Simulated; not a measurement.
# FeSnAg2S4, r2SCAN: a self-consistent calculation at fixed positions

Program: an electronic-structure code (development build), plane waves with its own PAW datasets. The cell matches entry 1008963 of the Crystallography Open Database, at 1.039 times its volume per atom.

## Input

Lengths are in Å, energies in eV and positions fractional. Keys for the starting density, mixing and convergence are left out.

```yaml
crystal:
  lattice:
    - [0.0, 5.814397, 0.0]
    - [5.814397, 0.0, 0.0]
    - [2.907198, 2.907198, -5.551027]
  atoms:
    - { symbol: Fe, position: [0.0, 0.0, 0.0] }
    - { symbol: Sn, position: [0.5, 0.5, 0.0] }
    - { symbol: Ag, position: [0.25, 0.75, 0.5] }
    - { symbol: Ag, position: [0.75, 0.25, 0.5] }
    - { symbol: S, position: [0.377, 0.377, 0.736] }
    - { symbol: S, position: [0.623, 0.113, 0.264] }
    - { symbol: S, position: [0.887, 0.887, 0.736] }
    - { symbol: S, position: [0.113, 0.623, 0.264] }
kpoints:
  mp_grid: { grid: [4, 4, 3], shift: [0.5, 0.5, 0.0] }
magnetization:
  spin_polarized: false
scf:
  occupations: { method: fermi_dirac }
  lower_state_search: "off"
hamiltonian:
  pseudopotentials: { kind: paw }
  xc: r2scan
basis:
  ecutwfc: 500
```

## Result

- Free energy: -29355.2372 eV per cell, -3669.4046 eV per atom (its zero depends on the PAW datasets)
- Energy extrapolated to zero smearing: -29355.1024 eV per cell
- Valence electrons: 92
- k-points at the start of the run: 16
- Spin: not polarised

Electrons near each atom are the smooth valence density's integral over a sphere (radii in Å: Fe 1.40, Sn 1.40, Ag 1.40, S 1.32). The spheres may overlap, only waves up to 11 Å⁻¹ are summed, and the values aren't ionic charges.

| Atom | Electrons |
|---|---|
| Fe 1 | 15.15 |
| Sn 2 | 12.12 |
| Ag 3 | 18.21 |
| Ag 4 | 18.21 |
| S 5 | 5.36 |
| S 6 | 5.36 |
| S 7 | 5.36 |
| S 8 | 5.36 |

Long-wave Fourier components of the smooth valence density, as its integral over the cell times exp(-iG·r), in electrons:

| h k l | d, Å | Re | Im |
|---|---|---|---|
| 0 0 1 | 5.551 | -9.21 | 0.00 |
| 0 1 0 | 5.151 | 3.26 | 0.00 |
| 0 1 1 | 5.151 | 3.26 | 0.00 |
| 1 0 0 | 5.151 | 3.26 | 0.00 |
| 1 0 1 | 5.151 | 3.26 | 0.00 |
| 1 -1 0 | 4.111 | -7.13 | 0.00 |
| 1 1 1 | 4.111 | -7.13 | 0.00 |
| 1 -1 1 | 3.304 | 47.6 | 12.1 |
| 1 -1 -1 | 3.304 | 47.6 | -12.1 |
| 1 1 0 | 3.304 | 47.6 | 12.1 |
| 1 1 2 | 3.304 | 47.6 | -12.1 |
| 0 1 2 | 3.122 | 3.04 | 0.00 |
| 0 1 -1 | 3.122 | 3.04 | 0.00 |
| 1 0 2 | 3.122 | 3.04 | 0.00 |

This state isn't known to be the ground state.
